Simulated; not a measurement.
# Ni2AgRe5N2, PBE: a self-consistent calculation at fixed positions

Program: an electronic-structure code (development build), plane waves with its own PAW datasets. The cell is a crystal's, with a point defect. It was generated, and needn't be a real material.

## Input

Lengths are in Å, energies in eV and positions fractional. Keys for the starting density, mixing and convergence are left out.

```yaml
crystal:
  lattice:
    - [4.010179, 0.01059, -4.007839]
    - [0.00978, 4.010187, -0.00081]
    - [4.000654, 0.00897, 3.998314]
  atoms:
    - { symbol: Ni, position: [0.00343, 0.948748, 0.974711] }
    - { symbol: Ni, position: [0.516766, 0.999155, 0.50549] }
    - { symbol: Ag, position: [0.240715, 0.446937, 0.759787] }
    - { symbol: Re, position: [0.769366, 0.465429, 0.192734] }
    - { symbol: Re, position: [0.007623, 0.96867, 0.487724] }
    - { symbol: Re, position: [0.525111, 0.971009, 0.999802] }
    - { symbol: Re, position: [0.264492, 0.510842, 0.255358] }
    - { symbol: Re, position: [0.735207, 0.500101, 0.708656] }
    - { symbol: "N", position: [0.998982, 0.54625, 0.509944] }
    - { symbol: "N", position: [0.503457, 0.485773, 0.99007] }
kpoints:
  mp_grid: { grid: [3, 5, 3], shift: [0.5, 0.0, 0.0] }
magnetization:
  spin_polarized: false
scf:
  occupations: { method: fermi_dirac }
  lower_state_search: "off"
hamiltonian:
  pseudopotentials: { kind: paw }
  xc: pbe
basis:
  ecutwfc: 420
```

## Result

- Free energy: -74371.6378 eV per cell, -7437.1638 eV per atom (its zero depends on the PAW datasets)
- Energy extrapolated to zero smearing: -74371.5152 eV per cell
- Valence electrons: 140
- k-points at the start of the run: 23
- Spin: not polarised

Electrons near each atom are the smooth valence density's integral over a sphere (radii in Å: Ni 1.38, Ag 1.40, Re 1.40, N 1.02). The spheres may overlap, only waves up to 11 Å⁻¹ are summed, and the values aren't ionic charges.

| Atom | Electrons |
|---|---|
| Ni 1 | 17.67 |
| Ni 2 | 17.67 |
| Ag 3 | 18.73 |
| Re 4 | 14.06 |
| Re 5 | 14.36 |
| Re 6 | 14.03 |
| Re 7 | 13.85 |
| Re 8 | 14.14 |
| N 9 | 5.69 |
| N 10 | 5.57 |

Long-wave Fourier components of the smooth valence density, as its integral over the cell times exp(-iG·r), in electrons:

| h k l | d, Å | Re | Im |
|---|---|---|---|
| 1 0 0 | 5.670 | 0.42 | -1.42 |
| 0 0 1 | 5.656 | 1.65 | 7.35 |
| 0 1 0 | 4.010 | -2.41 | 3.31 |
| 1 0 1 | 4.005 | 6.40 | 1.51 |
| 1 0 -1 | 4.003 | -1.45 | -0.03 |
| 1 1 0 | 3.280 | -2.52 | 11.4 |
| 0 1 1 | 3.276 | 0.27 | -0.72 |
| 1 -1 0 | 3.268 | 1.32 | 0.66 |
| 0 1 -1 | 3.267 | -4.80 | 4.57 |
| 1 1 1 | 2.841 | 12.2 | -4.80 |
| 2 0 0 | 2.835 | 12.7 | -6.19 |
| 1 1 -1 | 2.834 | 20.1 | 5.11 |
| 1 -1 -1 | 2.833 | 18.6 | -8.05 |
| 0 0 2 | 2.828 | 15.1 | -2.59 |

This state isn't known to be the ground state.
